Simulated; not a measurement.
# GaO2H4, PBE: a self-consistent calculation at fixed positions

Program: an electronic-structure code (development build), plane waves with its own PAW datasets. The system is an isolated atom, molecule or cluster in a periodic box.

## Input

Lengths are in Å, energies in eV and positions fractional. Keys for the starting density, mixing and convergence are left out.

```yaml
crystal:
  lattice:
    - [12.66427, 0.0, 0.0]
    - [0.0, 12.66427, 0.0]
    - [0.0, 0.0, 12.66427]
  atoms:
    - { symbol: Ga, position: [0.5, 0.5, 0.5] }
    - { symbol: O, position: [0.62330118, 0.5, 0.585537791] }
    - { symbol: H, position: [0.626134127, 0.5, 0.662078824] }
    - { symbol: H, position: [0.695987345, 0.5, 0.561386673] }
    - { symbol: O, position: [0.37669882, 0.5, 0.585537791] }
    - { symbol: H, position: [0.373865873, 0.5, 0.662078824] }
    - { symbol: H, position: [0.304012655, 0.5, 0.561386673] }
kpoints:
  mp_grid: { grid: [1, 1, 1], shift: [0.0, 0.0, 0.0] }
magnetization:
  spin_polarized: false
scf:
  occupations: { method: fermi_dirac }
  lower_state_search: "off"
hamiltonian:
  pseudopotentials: { kind: paw }
  xc: pbe
basis:
  ecutwfc: 420
```

## Result

- Free energy: -4978.0044 eV per cell, -711.1435 eV per atom (its zero depends on the PAW datasets)
- Energy extrapolated to zero smearing: -4977.9154 eV per cell
- Valence electrons: 29
- k-points at the start of the run: 1
- Spin: not polarised

Electrons near each atom are the smooth valence density's integral over a sphere (radii in Å: Ga 1.40, O 0.95, H 0.66). The spheres may overlap, only waves up to 11 Å⁻¹ are summed, and the values aren't ionic charges.

| Atom | Electrons |
|---|---|
| Ga 1 | 12.25 |
| O 2 | 6.04 |
| H 3 | 1.03 |
| H 4 | 1.02 |
| O 5 | 6.04 |
| H 6 | 1.03 |
| H 7 | 1.02 |

Long-wave Fourier components of the smooth valence density, as its integral over the cell times exp(-iG·r), in electrons:

| h k l | d, Å | Re | Im |
|---|---|---|---|
| 0 0 1 | 12.664 | -25.4 | 8.33 |
| 0 1 0 | 12.664 | -28.2 | 0.00 |
| 1 0 0 | 12.664 | -23.1 | 0.00 |
| 0 1 1 | 8.955 | 24.8 | -8.06 |
| 0 1 -1 | 8.955 | 24.8 | 8.06 |
| 1 0 1 | 8.955 | 20.6 | -5.47 |
| 1 0 -1 | 8.955 | 20.6 | 5.47 |
| 1 1 0 | 8.955 | 22.5 | 0.00 |
| 1 -1 0 | 8.955 | 22.5 | 0.00 |
| 1 1 1 | 7.312 | -20.2 | 5.33 |
| 1 1 -1 | 7.312 | -20.2 | -5.33 |
| 1 -1 1 | 7.312 | -20.2 | 5.33 |
| 1 -1 -1 | 7.312 | -20.2 | -5.33 |
| 0 0 2 | 6.332 | 17.3 | -12.3 |

This state isn't known to be the ground state.
